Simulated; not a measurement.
# Ga2Se4Ni, PBE with spin-orbit coupling: a self-consistent calculation at fixed positions

Program: an electronic-structure code (development build), plane waves with its own PAW datasets. The cell is a known structure type with other elements put in, then strained and with its atoms displaced. It was generated, and needn't be a real material.

## Input

Lengths are in Å, energies in eV and positions fractional. Keys for the starting density, mixing and convergence are left out.

```yaml
crystal:
  lattice:
    - [0.101737, 5.360021, -0.098825]
    - [5.244066, 0.101737, -0.012554]
    - [2.684742, 2.824084, -5.160531]
  atoms:
    - { symbol: Ga, position: [0.739343, 0.233657, 0.53137] }
    - { symbol: Se, position: [0.360455, 0.377716, 0.757138] }
    - { symbol: Se, position: [0.652564, 0.058902, 0.279595] }
    - { symbol: Se, position: [0.824199, 0.868014, 0.761141] }
    - { symbol: Se, position: [0.104877, 0.612987, 0.242578] }
    - { symbol: Ga, position: [0.517708, 0.497127, 0.982865] }
    - { symbol: Ni, position: [0.986351, 0.987534, 0.041112], spin: 2, spin_axis: [0.41518, 0.43673, -0.79805] }
kpoints:
  mp_grid: { grid: [4, 4, 4], shift: [0.0, 0.5, 0.0] }
magnetization:
  noncollinear: true
  spin_orbit: true
scf:
  occupations: { method: fermi_dirac }
hamiltonian:
  pseudopotentials: { kind: paw_fr }
  xc: pbe
basis:
  ecutwfc: 420
```

## Result

- Free energy: -35281.6780 eV per cell, -5040.2397 eV per atom (its zero depends on the PAW datasets)
- Energy extrapolated to zero smearing: -35281.5937 eV per cell
- Valence electrons: 108
- k-points at the start of the run: 64
- Spin: spinor wavefunctions, with every site's spin moment under 0.01 μB

Electrons near each atom are the smooth valence density's integral over a sphere (radii in Å: Ga 1.40, Se 1.40, Ni 1.38). The spheres may overlap, only waves up to 11 Å⁻¹ are summed, and the values aren't ionic charges.

| Atom | Electrons |
|---|---|
| Ga 1 | 12.96 |
| Se 2 | 15.31 |
| Se 3 | 15.63 |
| Se 4 | 15.64 |
| Se 5 | 15.43 |
| Ga 6 | 12.67 |
| Ni 7 | 18.60 |

Long-wave Fourier components of the smooth valence density, as its integral over the cell times exp(-iG·r), in electrons:

| h k l | d, Å | Re | Im |
|---|---|---|---|
| 0 0 1 | 5.102 | 15.4 | -0.57 |
| 1 0 1 | 4.814 | 6.21 | -21.2 |
| 1 0 0 | 4.672 | 4.64 | 17.8 |
| 0 1 1 | 4.669 | 6.65 | 5.43 |
| 0 1 0 | 4.655 | 7.82 | -5.21 |
| 1 1 1 | 3.819 | 14.9 | -1.23 |
| 1 -1 0 | 3.676 | 16.2 | 9.98 |
| 1 1 2 | 3.100 | 35.2 | -49.3 |
| 1 1 0 | 3.016 | 22.0 | 45.5 |
| 1 -1 1 | 3.015 | 34.8 | 34.7 |
| 1 -1 -1 | 2.951 | 31.8 | -38.5 |
| 1 0 2 | 2.920 | 1.17 | -4.11 |
| 0 1 2 | 2.858 | 1.82 | -15.2 |
| 0 1 -1 | 2.849 | -3.45 | 16.9 |

This state isn't known to be the ground state.
